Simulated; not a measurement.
# Fe2F6, PBE: a self-consistent calculation at fixed positions

Program: an electronic-structure code (development build), plane waves with its own PAW datasets. The cell is a slab in vacuum. It was generated, and needn't be a real material.

## Input

Lengths are in Å, energies in eV and positions fractional. Keys for the starting density, mixing and convergence are left out.

```yaml
crystal:
  lattice:
    - [5.355004, 0.0, 0.0]
    - [-0.026516, -4.970366, 0.0]
    - [0.0, 0.0, 13.472343]
  atoms:
    - { symbol: Fe, position: [0.13309, 0.845691, 0.078683] }
    - { symbol: Fe, position: [0.624282, 0.34388, 0.083982] }
    - { symbol: F, position: [0.349688, 0.160885, 0.048876] }
    - { symbol: F, position: [0.604675, 0.19565, 0.22407] }
    - { symbol: F, position: [0.45657, 0.639595, 0.117559] }
    - { symbol: F, position: [0.932813, 0.50766, 0.121156] }
    - { symbol: F, position: [0.093944, 0.966775, 0.210278] }
    - { symbol: F, position: [0.833862, 0.054532, 0.052453] }
kpoints:
  mp_grid: { grid: [4, 4, 1], shift: [0.5, 0.5, 0.0] }
magnetization:
  spin_polarized: false
scf:
  occupations: { method: fermi_dirac }
  lower_state_search: "off"
hamiltonian:
  pseudopotentials: { kind: paw }
  xc: pbe
basis:
  ecutwfc: 420
```

## Result

- Free energy: -13805.1083 eV per cell, -1725.6385 eV per atom (its zero depends on the PAW datasets)
- Energy extrapolated to zero smearing: -13804.8904 eV per cell
- Valence electrons: 74
- k-points at the start of the run: 8
- Spin: not polarised

Electrons near each atom are the smooth valence density's integral over a sphere (radii in Å: Fe 1.40, F 0.96). The spheres may overlap, only waves up to 11 Å⁻¹ are summed, and the values aren't ionic charges.

| Atom | Electrons |
|---|---|
| Fe 1 | 15.62 |
| Fe 2 | 16.59 |
| F 3 | 6.72 |
| F 4 | 6.50 |
| F 5 | 6.68 |
| F 6 | 6.64 |
| F 7 | 6.54 |
| F 8 | 6.70 |

Long-wave Fourier components of the smooth valence density, as its integral over the cell times exp(-iG·r), in electrons:

| h k l | d, Å | Re | Im |
|---|---|---|---|
| 0 0 1 | 13.472 | 53.1 | -42.8 |
| 0 0 2 | 6.736 | 14.4 | -51.5 |
| 1 0 0 | 5.355 | -1.15 | 1.13 |
| 1 0 1 | 4.976 | 0.66 | 0.67 |
| 1 0 -1 | 4.976 | -1.99 | -0.49 |
| 0 1 0 | 4.970 | 7.63 | -7.27 |
| 0 1 1 | 4.663 | -0.29 | -7.74 |
| 0 1 -1 | 4.663 | 7.31 | -0.15 |
| 0 0 3 | 4.491 | -6.93 | -36.3 |
| 1 0 2 | 4.192 | 0.32 | -0.93 |
| 1 0 -2 | 4.192 | -1.12 | -1.53 |
| 0 1 2 | 3.999 | -0.98 | 0.63 |
| 0 1 -2 | 3.999 | 0.84 | -1.78 |
| 1 -1 0 | 3.653 | -5.53 | -28.3 |

This state isn't known to be the ground state.
